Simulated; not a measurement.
# MgI2, r2SCAN: a self-consistent calculation at fixed positions

Program: an electronic-structure code (development build), plane waves with its own PAW datasets. The cell is strained, with displaced atoms. It was generated, and needn't be a real material.

## Input

Lengths are in Å, energies in eV and positions fractional. Keys for the starting density, mixing and convergence are left out.

```yaml
crystal:
  lattice:
    - [4.210146, -0.075743, 0.058182]
    - [-2.170668, 3.731267, 0.017005]
    - [0.096689, 0.088454, 6.900945]
  atoms:
    - { symbol: Mg, position: [0.053966, 0.951857, 0.035684] }
    - { symbol: I, position: [0.294008, 0.668078, 0.236574] }
    - { symbol: I, position: [0.708174, 0.424335, 0.75139] }
kpoints:
  mp_grid: { grid: [5, 5, 3], shift: [0.5, 0.5, 0.5] }
magnetization:
  spin_polarized: false
scf:
  occupations: { method: fermi_dirac }
  lower_state_search: "off"
hamiltonian:
  pseudopotentials: { kind: paw }
  xc: r2scan
basis:
  ecutwfc: 500
```

## Result

- Free energy: -16985.4185 eV per cell, -5661.8062 eV per atom (its zero depends on the PAW datasets)
- Energy extrapolated to zero smearing: -16985.4185 eV per cell
- Valence electrons: 44
- k-points at the start of the run: 38
- Spin: not polarised

Electrons near each atom are the smooth valence density's integral over a sphere (radii in Å: Mg 1.40, I 1.40). The spheres may overlap, only waves up to 11 Å⁻¹ are summed, and the values aren't ionic charges.

| Atom | Electrons |
|---|---|
| Mg 1 | 8.93 |
| I 2 | 15.22 |
| I 3 | 15.12 |

Long-wave Fourier components of the smooth valence density, as its integral over the cell times exp(-iG·r), in electrons:

| h k l | d, Å | Re | Im |
|---|---|---|---|
| 0 0 1 | 6.897 | 10.2 | -1.82 |
| 1 -1 0 | 3.713 | -4.83 | -7.77 |
| 0 1 0 | 3.691 | -9.15 | 7.23 |
| 1 0 0 | 3.599 | 0.88 | -2.48 |
| 0 0 2 | 3.449 | -15.8 | -4.93 |
| 0 1 1 | 3.290 | 21.1 | -2.99 |
| 1 -1 1 | 3.286 | 22.3 | 0.33 |
| 1 -1 -1 | 3.253 | -12.3 | -7.82 |
| 1 0 1 | 3.240 | -15.0 | -4.56 |
| 0 1 -1 | 3.219 | -8.62 | 8.75 |
| 1 0 -1 | 3.143 | 27.1 | -1.72 |
| 0 1 2 | 2.553 | 19.7 | -3.87 |
| 1 -1 2 | 2.542 | 12.0 | -2.46 |
| 1 0 2 | 2.538 | 7.45 | -4.42 |

This state isn't known to be the ground state.
